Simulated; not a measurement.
# Si2Sn2O10Zr2, r2SCAN: a self-consistent calculation at fixed positions

Program: an electronic-structure code (development build), plane waves with its own PAW datasets. The cell is a known structure type with other elements put in, at an estimated volume. It was generated, and needn't be a real material.

## Input

Lengths are in Å, energies in eV and positions fractional. Keys for the starting density, mixing and convergence are left out.

```yaml
crystal:
  lattice:
    - [-6.892781, 0.0, 0.0]
    - [-1.276442, -4.293405, 2.949694]
    - [-1.276442, 4.293405, 2.949694]
  atoms:
    - { symbol: Si, position: [0.25, 0.8165, 0.1835] }
    - { symbol: Si, position: [0.75, 0.1835, 0.8165] }
    - { symbol: Sn, position: [0.5, 0.5, 0.5] }
    - { symbol: Sn, position: [0.0, 0.5, 0.5] }
    - { symbol: O, position: [0.25, 0.4133, 0.5867] }
    - { symbol: O, position: [0.75, 0.5867, 0.4133] }
    - { symbol: O, position: [0.0875, 0.1084, 0.2426] }
    - { symbol: O, position: [0.4125, 0.7574, 0.8916] }
    - { symbol: O, position: [0.9125, 0.8916, 0.7574] }
    - { symbol: O, position: [0.5875, 0.2426, 0.1084] }
    - { symbol: O, position: [0.6276, 0.18, 0.6028] }
    - { symbol: O, position: [0.8724, 0.3972, 0.82] }
    - { symbol: O, position: [0.3724, 0.82, 0.3972] }
    - { symbol: O, position: [0.1276, 0.6028, 0.18] }
    - { symbol: Zr, position: [0.75, 0.8383, 0.1617] }
    - { symbol: Zr, position: [0.25, 0.1617, 0.8383] }
kpoints:
  mp_grid: { grid: [3, 4, 4], shift: [0.0, 0.5, 0.5] }
magnetization:
  spin_polarized: false
scf:
  occupations: { method: fermi_dirac }
  lower_state_search: "off"
hamiltonian:
  pseudopotentials: { kind: paw }
  xc: r2scan
basis:
  ecutwfc: 500
```

## Result

- Free energy: -27438.0748 eV per cell, -1714.8797 eV per atom (its zero depends on the PAW datasets)
- Energy extrapolated to zero smearing: -27437.9064 eV per cell
- Valence electrons: 120
- k-points at the start of the run: 16
- Spin: not polarised

Electrons near each atom are the smooth valence density's integral over a sphere (radii in Å: Si 1.40, Sn 1.40, O 0.95, Zr 1.40). The spheres may overlap, only waves up to 11 Å⁻¹ are summed, and the values aren't ionic charges.

| Atom | Electrons |
|---|---|
| Si 1 | 8.19 |
| Si 2 | 8.19 |
| Sn 3 | 13.39 |
| Sn 4 | 13.39 |
| O 5 | 5.99 |
| O 6 | 5.99 |
| O 7 | 5.97 |
| O 8 | 5.97 |
| O 9 | 5.97 |
| O 10 | 5.97 |
| O 11 | 5.99 |
| O 12 | 5.99 |
| O 13 | 5.99 |
| O 14 | 5.99 |
| Zr 15 | 10.13 |
| Zr 16 | 10.13 |

Long-wave Fourier components of the smooth valence density, as its integral over the cell times exp(-iG·r), in electrons:

| h k l | d, Å | Re | Im |
|---|---|---|---|
| 0 0 1 | 4.862 | -14.9 | 0.00 |
| 0 1 0 | 4.862 | -14.9 | 0.00 |
| 1 0 1 | 4.662 | 5.00 | 0.00 |
| 1 1 0 | 4.662 | -5.00 | 0.00 |
| 0 1 -1 | 4.293 | 10.8 | 0.00 |
| 1 1 -1 | 3.553 | -0.73 | 0.00 |
| 1 -1 1 | 3.553 | 0.73 | 0.00 |
| 1 0 -1 | 3.360 | 0.14 | 0.00 |
| 1 -1 0 | 3.360 | -0.14 | 0.00 |
| 2 1 0 | 3.167 | -29.0 | 0.00 |
| 2 0 1 | 3.167 | -29.0 | 0.00 |
| 2 0 0 | 3.163 | 0.33 | 0.00 |
| 0 1 1 | 2.950 | 31.3 | 0.00 |
| 2 1 1 | 2.776 | -5.90 | 0.00 |

This state isn't known to be the ground state.
